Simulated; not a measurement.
# Ga2Cl6Y6, r2SCAN: a self-consistent calculation at fixed positions

Program: an electronic-structure code (development build), plane waves with its own PAW datasets. The cell is a known structure type with other elements put in, at an estimated volume. It was generated, and needn't be a real material.

## Input

Lengths are in Å, energies in eV and positions fractional. Keys for the starting density, mixing and convergence are left out.

```yaml
crystal:
  lattice:
    - [4.489277, 0.0, 0.0]
    - [2.244639, -5.537652, 0.0]
    - [0.0, 0.0, -14.252195]
  atoms:
    - { symbol: Ga, position: [0.0, 0.0, 0.0] }
    - { symbol: Ga, position: [0.0, 0.0, 0.5] }
    - { symbol: Cl, position: [0.6912, 0.6176, 0.75] }
    - { symbol: Cl, position: [0.3088, 0.3824, 0.25] }
    - { symbol: "Y", position: [0.0017, 0.9966, 0.75] }
    - { symbol: "Y", position: [0.9983, 0.0034, 0.25] }
    - { symbol: Cl, position: [0.5714, 0.8572, 0.9114] }
    - { symbol: Cl, position: [0.4286, 0.1428, 0.4114] }
    - { symbol: Cl, position: [0.4286, 0.1428, 0.0886] }
    - { symbol: Cl, position: [0.5714, 0.8572, 0.5886] }
    - { symbol: "Y", position: [0.289, 0.422, 0.8959] }
    - { symbol: "Y", position: [0.711, 0.578, 0.3959] }
    - { symbol: "Y", position: [0.711, 0.578, 0.1041] }
    - { symbol: "Y", position: [0.289, 0.422, 0.6041] }
kpoints:
  mp_grid: { grid: [4, 3, 2], shift: [0.5, 0.0, 0.0] }
magnetization:
  spin_polarized: false
scf:
  occupations: { method: gaussian, width: 0.0959 }
  lower_state_search: "off"
hamiltonian:
  pseudopotentials: { kind: paw }
  xc: r2scan
basis:
  ecutwfc: 500
```

## Result

- Free energy: -37249.0911 eV per cell, -2660.6494 eV per atom (its zero depends on the PAW datasets)
- Energy extrapolated to zero smearing: -37249.0542 eV per cell
- Valence electrons: 134
- k-points at the start of the run: 12
- Spin: not polarised

Electrons near each atom are the smooth valence density's integral over a sphere (radii in Å: Ga 1.40, Cl 1.28, Y 1.40). The spheres may overlap, only waves up to 11 Å⁻¹ are summed, and the values aren't ionic charges.

| Atom | Electrons |
|---|---|
| Ga 1 | 11.83 |
| Ga 2 | 11.83 |
| Cl 3 | 6.27 |
| Cl 4 | 6.27 |
| Y 5 | 8.67 |
| Y 6 | 8.67 |
| Cl 7 | 6.28 |
| Cl 8 | 6.28 |
| Cl 9 | 6.28 |
| Cl 10 | 6.28 |
| Y 11 | 8.66 |
| Y 12 | 8.66 |
| Y 13 | 8.66 |
| Y 14 | 8.66 |

Long-wave Fourier components of the smooth valence density, as its integral over the cell times exp(-iG·r), in electrons:

| h k l | d, Å | Re | Im |
|---|---|---|---|
| 0 0 2 | 7.126 | 13.6 | 0.00 |
| 0 1 0 | 5.538 | 15.9 | 0.00 |
| 0 1 1 | 5.162 | -7.44 | 0.00 |
| 0 1 -1 | 5.162 | 7.44 | 0.00 |
| 0 1 2 | 4.373 | 13.3 | 0.00 |
| 0 1 -2 | 4.373 | 13.3 | 0.00 |
| 1 1 0 | 4.160 | 7.31 | 0.00 |
| 1 0 0 | 4.160 | 7.30 | 0.00 |
| 1 1 1 | 3.994 | -3.03 | 0.00 |
| 1 1 -1 | 3.994 | 3.03 | 0.00 |
| 1 0 1 | 3.994 | 3.03 | 0.00 |
| 1 0 -1 | 3.994 | -3.03 | 0.00 |
| 0 1 3 | 3.606 | 3.35 | 0.00 |
| 0 1 -3 | 3.606 | -3.35 | 0.00 |

This state isn't known to be the ground state.
